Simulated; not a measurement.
# H8Ru2Mg4, r2SCAN: a self-consistent calculation at fixed positions

Program: an electronic-structure code (development build), plane waves with its own PAW datasets. The cell is strained, with displaced atoms. It was generated, and needn't be a real material.

## Input

Lengths are in Å, energies in eV and positions fractional. Keys for the starting density, mixing and convergence are left out.

```yaml
crystal:
  lattice:
    - [3.451477, 4.0802, 0.019285]
    - [3.424064, -4.057369, -0.001356]
    - [-0.012345, -0.011837, -4.672225]
  atoms:
    - { symbol: H, position: [0.291387, 0.690822, 0.49042] }
    - { symbol: H, position: [0.725474, 0.258155, 0.021817] }
    - { symbol: H, position: [0.738214, 0.27414, 0.510304] }
    - { symbol: H, position: [0.244822, 0.731694, 0.019787] }
    - { symbol: Ru, position: [0.114816, 0.866381, 0.739051] }
    - { symbol: Ru, position: [0.842551, 0.10513, 0.289135] }
    - { symbol: H, position: [0.850066, 0.631854, 0.718644] }
    - { symbol: H, position: [0.093422, 0.334793, 0.264635] }
    - { symbol: H, position: [0.630727, 0.892552, 0.239773] }
    - { symbol: H, position: [0.384017, 0.149625, 0.741708] }
    - { symbol: Mg, position: [0.638343, 0.953699, 0.708566] }
    - { symbol: Mg, position: [0.319179, 0.040308, 0.205156] }
    - { symbol: Mg, position: [0.934644, 0.634086, 0.254677] }
    - { symbol: Mg, position: [0.057144, 0.354541, 0.755818] }
kpoints:
  mp_grid: { grid: [4, 4, 4], shift: [0.5, 0.5, 0.5] }
magnetization:
  spin_polarized: false
scf:
  occupations: { method: fermi_dirac }
  lower_state_search: "off"
hamiltonian:
  pseudopotentials: { kind: paw }
  xc: r2scan
basis:
  ecutwfc: 500
```

## Result

- Free energy: -19617.8338 eV per cell, -1401.2738 eV per atom (its zero depends on the PAW datasets)
- Energy extrapolated to zero smearing: -19617.8335 eV per cell
- Valence electrons: 80
- k-points at the start of the run: 32
- Spin: not polarised

Electrons near each atom are the smooth valence density's integral over a sphere (radii in Å: H 0.66, Ru 1.40, Mg 1.40). The spheres may overlap, only waves up to 11 Å⁻¹ are summed, and the values aren't ionic charges.

| Atom | Electrons |
|---|---|
| H 1 | 0.65 |
| H 2 | 0.72 |
| H 3 | 0.81 |
| H 4 | 0.74 |
| Ru 5 | 15.59 |
| Ru 6 | 16.11 |
| H 7 | 0.71 |
| H 8 | 0.75 |
| H 9 | 0.85 |
| H 10 | 0.68 |
| Mg 11 | 9.46 |
| Mg 12 | 9.32 |
| Mg 13 | 9.25 |
| Mg 14 | 9.19 |

Long-wave Fourier components of the smooth valence density, as the integral over the cell of the density times exp(-iG·r), in electrons:

| h k l | d, Å | Re | Im |
|---|---|---|---|
| 1 0 0 | 5.269 | 24.1 | 1.90 |
| 0 1 0 | 5.235 | 25.1 | 1.38 |
| 0 0 1 | 4.672 | -4.14 | 0.14 |
| 1 -1 0 | 4.069 | -13.3 | -0.27 |
| 1 0 -1 | 3.509 | -11.3 | -6.11 |
| 0 1 -1 | 3.487 | 4.91 | 0.68 |
| 0 1 1 | 3.484 | -9.07 | -1.26 |
| 1 0 1 | 3.483 | 8.01 | -4.78 |
| 1 1 0 | 3.438 | -2.98 | 2.44 |
| 1 -1 -1 | 3.076 | 4.93 | -5.09 |
| 1 -1 1 | 3.061 | -4.17 | -5.31 |
| 1 1 -1 | 2.776 | -1.52 | -2.82 |
| 1 1 1 | 2.762 | -2.92 | -3.85 |
| 2 0 0 | 2.635 | -0.42 | -1.68 |

This state isn't known to be the ground state.
